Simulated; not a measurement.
# Cs2Ga2S4Se, a composed functional: a self-consistent calculation at fixed positions

Program: an electronic-structure code (development build), plane waves with its own PAW datasets. The cell is a crystal's, with a point defect. It was generated, and needn't be a real material.

## Input

Lengths are in Å, energies in eV and positions fractional. Keys for the starting density, mixing and convergence are left out.

```yaml
crystal:
  lattice:
    - [-0.073702, 6.568649, 0.001137]
    - [6.537311, -0.073702, -0.029942]
    - [3.258591, 3.246457, -5.811003]
  atoms:
    - { symbol: Cs, position: [0.050855, 0.014802, 0.971204] }
    - { symbol: Cs, position: [0.740348, 0.267925, 0.485779] }
    - { symbol: Ga, position: [0.493281, 0.483545, 0.024065] }
    - { symbol: Ga, position: [0.22418, 0.749392, 0.489397] }
    - { symbol: S, position: [0.377623, 0.440125, 0.743923] }
    - { symbol: S, position: [0.569313, 0.152831, 0.227819] }
    - { symbol: S, position: [0.885825, 0.82923, 0.728452] }
    - { symbol: S, position: [0.193475, 0.630482, 0.231534] }
    - { symbol: Se, position: [0.457708, 0.601108, 0.283314] }
kpoints:
  mp_grid: { grid: [3, 3, 3], shift: [0.0, 0.5, 0.5] }
magnetization:
  spin_polarized: false
scf:
  occupations: { method: methfessel_paxton, width: 0.0491 }
  lower_state_search: "off"
hamiltonian:
  pseudopotentials: { kind: paw }
  xc: { exchange: r2scan, correlation: pbesol }
basis:
  ecutwfc: 500
```

## Result

- Free energy: -28101.9203 eV per cell, -3122.4356 eV per atom (its zero depends on the PAW datasets)
- Energy extrapolated to zero smearing: -28101.9203 eV per cell
- Valence electrons: 84
- k-points at the start of the run: 14
- Spin: not polarised

Electrons near each atom are the smooth valence density's integral over a sphere (radii in Å: Cs 1.40, Ga 1.40, S 1.32, Se 1.40). The spheres may overlap, only waves up to 11 Å⁻¹ are summed, and the values aren't ionic charges.

| Atom | Electrons |
|---|---|
| Cs 1 | 6.81 |
| Cs 2 | 6.80 |
| Ga 3 | 12.09 |
| Ga 4 | 12.00 |
| S 5 | 5.33 |
| S 6 | 5.37 |
| S 7 | 5.28 |
| S 8 | 5.95 |
| Se 9 | 15.85 |

Long-wave Fourier components of the smooth valence density, as its integral over the cell times exp(-iG·r), in electrons:

| h k l | d, Å | Re | Im |
|---|---|---|---|
| 0 0 1 | 5.796 | -2.72 | -15.6 |
| 0 1 1 | 5.716 | 3.41 | 3.06 |
| 1 0 0 | 5.715 | -20.2 | -13.6 |
| 1 0 1 | 5.714 | -10.3 | 21.6 |
| 0 1 0 | 5.671 | -19.8 | 13.6 |
| 1 -1 0 | 4.686 | 8.87 | 5.56 |
| 1 1 1 | 4.581 | -7.14 | -15.0 |
| 1 -1 -1 | 3.656 | 15.8 | -6.99 |
| 1 -1 1 | 3.632 | 33.1 | 4.46 |
| 1 1 2 | 3.605 | 19.8 | -2.58 |
| 1 1 0 | 3.583 | 39.9 | 9.93 |
| 0 1 2 | 3.340 | 1.32 | -3.09 |
| 1 0 -1 | 3.331 | -0.75 | -10.5 |
| 1 0 2 | 3.330 | 9.80 | -2.64 |

This state isn't known to be the ground state.
